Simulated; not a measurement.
# S8Pd2P2Na2, r2SCAN: a self-consistent calculation at fixed positions

Program: an electronic-structure code (development build), plane waves with its own PAW datasets. The cell is strained, with displaced atoms. It was generated, and needn't be a real material.

## Input

Lengths are in Å, energies in eV and positions fractional. Keys for the starting density, mixing and convergence are left out.

```yaml
crystal:
  lattice:
    - [-0.092704, 7.213302, 0.009848]
    - [7.145906, -0.092704, -0.013779]
    - [3.538132, 3.552057, -5.991294]
  atoms:
    - { symbol: S, position: [0.311469, 0.527884, 0.688692] }
    - { symbol: S, position: [0.467914, 0.990454, 0.72836] }
    - { symbol: S, position: [0.967174, 0.809684, 0.742444] }
    - { symbol: S, position: [0.795877, 0.285146, 0.753233] }
    - { symbol: S, position: [0.238667, 0.674881, 0.287555] }
    - { symbol: S, position: [0.990484, 0.181351, 0.34318] }
    - { symbol: S, position: [0.495979, 0.987226, 0.278049] }
    - { symbol: S, position: [0.706179, 0.498665, 0.28739] }
    - { symbol: Pd, position: [0.961557, 0.475885, 0.005148] }
    - { symbol: Pd, position: [0.503415, 0.032226, 0.957541] }
    - { symbol: P, position: [0.228824, 0.770143, 0.519416] }
    - { symbol: P, position: [0.69763, 0.227326, 0.567207] }
    - { symbol: Na, position: [0.245959, 0.238592, 0.516109] }
    - { symbol: Na, position: [0.733286, 0.742381, 0.545796] }
kpoints:
  mp_grid: { grid: [3, 3, 3], shift: [0.0, 0.5, 0.0] }
magnetization:
  spin_polarized: false
scf:
  occupations: { method: fermi_dirac, width: 0.061 }
  lower_state_search: "off"
hamiltonian:
  pseudopotentials: { kind: paw }
  xc: r2scan
basis:
  ecutwfc: 500
```

## Result

- Free energy: -25717.7774 eV per cell, -1836.9841 eV per atom (its zero depends on the PAW datasets)
- Energy extrapolated to zero smearing: -25717.7773 eV per cell
- Valence electrons: 112
- k-points at the start of the run: 14
- Spin: not polarised

Electrons near each atom are the smooth valence density's integral over a sphere (radii in Å: S 1.32, Pd 1.40, P 1.39, Na 1.40). The spheres may overlap, only waves up to 11 Å⁻¹ are summed, and the values aren't ionic charges.

| Atom | Electrons |
|---|---|
| S 1 | 5.60 |
| S 2 | 6.11 |
| S 3 | 5.50 |
| S 4 | 5.70 |
| S 5 | 5.34 |
| S 6 | 5.32 |
| S 7 | 5.69 |
| S 8 | 5.48 |
| Pd 9 | 17.39 |
| Pd 10 | 18.04 |
| P 11 | 5.87 |
| P 12 | 5.94 |
| Na 13 | 8.26 |
| Na 14 | 8.21 |

Long-wave Fourier components of the smooth valence density, as the integral over the cell of the density times exp(-iG·r), in electrons:

| h k l | d, Å | Re | Im |
|---|---|---|---|
| 1 0 0 | 6.186 | -3.20 | 4.13 |
| 1 0 1 | 6.171 | -2.13 | 2.74 |
| 0 1 1 | 6.146 | -0.76 | 1.59 |
| 0 1 0 | 6.125 | 1.53 | -4.46 |
| 0 0 1 | 5.989 | -0.07 | 9.28 |
| 1 -1 0 | 5.142 | -32.6 | -3.29 |
| 1 1 1 | 5.011 | -32.5 | -5.41 |
| 1 -1 -1 | 3.910 | -37.4 | -3.92 |
| 1 -1 1 | 3.893 | -33.8 | -6.69 |
| 1 1 2 | 3.845 | -31.5 | -4.49 |
| 1 1 0 | 3.842 | -31.0 | -3.95 |
| 2 0 1 | 3.606 | 34.3 | 8.49 |
| 0 2 1 | 3.572 | 35.6 | -0.14 |
| 1 0 -1 | 3.497 | 2.99 | 8.41 |

This state isn't known to be the ground state.
